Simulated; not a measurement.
# Ca4Cd2AsP3, r2SCAN: a self-consistent calculation at fixed positions

Program: an electronic-structure code (development build), plane waves with its own PAW datasets. The cell is a crystal's, with a point defect. It was generated, and needn't be a real material.

## Input

Lengths are in Å, energies in eV and positions fractional. Keys for the starting density, mixing and convergence are left out.

```yaml
crystal:
  lattice:
    - [4.251468, -0.013157, 0.004226]
    - [2.150943, -7.766441, -0.152892]
    - [-0.007096, -0.135849, -6.900098]
  atoms:
    - { symbol: Ca, position: [0.33544, 0.378274, 0.425565] }
    - { symbol: Ca, position: [0.729429, 0.589114, 0.920246] }
    - { symbol: Ca, position: [0.455073, 0.074095, 0.764825] }
    - { symbol: Ca, position: [0.504926, 0.963569, 0.239062] }
    - { symbol: Cd, position: [0.188093, 0.768934, 0.605897] }
    - { symbol: Cd, position: [0.882726, 0.201838, 0.10007] }
    - { symbol: As, position: [0.09013, 0.861873, 0.981435] }
    - { symbol: P, position: [0.932441, 0.156147, 0.444596] }
    - { symbol: P, position: [0.285967, 0.320804, 0.997006] }
    - { symbol: P, position: [0.657538, 0.675065, 0.514603] }
kpoints:
  mp_grid: { grid: [5, 3, 3], shift: [0.0, 0.0, 0.5] }
magnetization:
  spin_polarized: false
scf:
  occupations: { method: cold, width: 0.03 }
  lower_state_search: "off"
hamiltonian:
  pseudopotentials: { kind: paw }
  xc: r2scan
basis:
  ecutwfc: 500
```

## Result

- Free energy: -30972.8233 eV per cell, -3097.2823 eV per atom (its zero depends on the PAW datasets)
- Energy extrapolated to zero smearing: -30972.8233 eV per cell
- Valence electrons: 110
- k-points at the start of the run: 23
- Spin: not polarised

Electrons near each atom are the smooth valence density's integral over a sphere (radii in Å: Ca 1.40, Cd 1.40, As 1.40, P 1.39). The spheres may overlap, only waves up to 11 Å⁻¹ are summed, and the values aren't ionic charges.

| Atom | Electrons |
|---|---|
| Ca 1 | 8.48 |
| Ca 2 | 8.44 |
| Ca 3 | 8.55 |
| Ca 4 | 8.56 |
| Cd 5 | 19.17 |
| Cd 6 | 19.19 |
| As 7 | 14.26 |
| P 8 | 4.69 |
| P 9 | 4.83 |
| P 10 | 5.05 |

Long-wave Fourier components of the smooth valence density, as its integral over the cell times exp(-iG·r), in electrons:

| h k l | d, Å | Re | Im |
|---|---|---|---|
| 0 1 0 | 7.755 | 18.2 | 4.37 |
| 0 0 1 | 6.896 | 11.4 | 1.38 |
| 0 1 1 | 5.258 | -12.4 | -15.3 |
| 0 1 -1 | 5.055 | 31.1 | -9.22 |
| 1 1 0 | 4.107 | 21.0 | -2.32 |
| 1 0 0 | 4.093 | 10.2 | -10.4 |
| 0 2 0 | 3.878 | -21.1 | 1.93 |
| 1 1 1 | 3.542 | 0.54 | -10.2 |
| 1 0 -1 | 3.540 | 2.04 | 18.8 |
| 1 1 -1 | 3.516 | 9.18 | -12.2 |
| 1 0 1 | 3.501 | 25.3 | 15.8 |
| 0 0 2 | 3.448 | 20.2 | -13.7 |
| 0 2 1 | 3.439 | 7.61 | -5.76 |
| 0 2 -1 | 3.324 | -1.00 | -1.11 |

This state isn't known to be the ground state.
